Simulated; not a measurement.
# La2I4Br, a composed functional: a self-consistent calculation at fixed positions

Program: an electronic-structure code (development build), plane waves with its own PAW datasets. The cell is a crystal's, with a point defect. It was generated, and needn't be a real material.

## Input

Lengths are in Å, energies in eV and positions fractional. Keys for the starting density, mixing and convergence are left out.

```yaml
crystal:
  lattice:
    - [7.062924, 4.11493, 0.144556]
    - [-2.375848, 4.152238, 0.068124]
    - [2.402909, 4.290071, 7.566756]
  atoms:
    - { symbol: La, position: [0.017429, 0.981662, 0.997949] }
    - { symbol: La, position: [0.509571, 0.495975, 0.006094] }
    - { symbol: I, position: [0.052619, 0.361693, 0.231526] }
    - { symbol: I, position: [0.545678, 0.901954, 0.246468] }
    - { symbol: I, position: [0.455328, 0.100224, 0.766489] }
    - { symbol: I, position: [0.959248, 0.617222, 0.75134] }
    - { symbol: Br, position: [0.73241, 0.829972, 0.544458] }
kpoints:
  mp_grid: { grid: [3, 4, 3], shift: [0.5, 0.5, 0.0] }
magnetization:
  spin_polarized: false
scf:
  occupations: { method: gaussian, width: 0.2914 }
  lower_state_search: "off"
hamiltonian:
  pseudopotentials: { kind: paw }
  xc: { exchange: r2scan, correlation: pbe }
basis:
  ecutwfc: 500
```

## Result

- Free energy: -45440.5527 eV per cell, -6491.5075 eV per atom (its zero depends on the PAW datasets)
- Energy extrapolated to zero smearing: -45440.4354 eV per cell
- Valence electrons: 97
- k-points at the start of the run: 18
- Spin: not polarised

Electrons near each atom are the smooth valence density's integral over a sphere (radii in Å: La 1.40, I 1.40, Br 1.40). The spheres may overlap, only waves up to 11 Å⁻¹ are summed, and the values aren't ionic charges.

| Atom | Electrons |
|---|---|
| La 1 | 8.11 |
| La 2 | 8.11 |
| I 3 | 15.16 |
| I 4 | 15.14 |
| I 5 | 15.17 |
| I 6 | 15.13 |
| Br 7 | 6.19 |

Long-wave Fourier components of the smooth valence density, as its integral over the cell times exp(-iG·r), in electrons:

| h k l | d, Å | Re | Im |
|---|---|---|---|
| 0 0 1 | 7.455 | 15.7 | 1.56 |
| 1 0 1 | 7.273 | -1.34 | -6.55 |
| 1 0 0 | 7.062 | -0.81 | 4.62 |
| 0 1 1 | 4.592 | -6.77 | -5.91 |
| 0 1 0 | 4.517 | 5.39 | 3.54 |
| 1 0 2 | 4.313 | 2.09 | 0.63 |
| 1 0 -1 | 4.182 | 1.84 | -6.11 |
| 1 1 1 | 4.140 | -8.02 | -3.73 |
| 1 -1 0 | 4.115 | -11.6 | 1.82 |
| 2 0 1 | 4.085 | -8.72 | -1.61 |
| 0 0 2 | 3.727 | -32.6 | -3.00 |
| 1 1 2 | 3.686 | 48.1 | 3.40 |
| 2 0 2 | 3.636 | -35.6 | 0.43 |
| 1 -1 -1 | 3.613 | -32.7 | -2.06 |

This state isn't known to be the ground state.
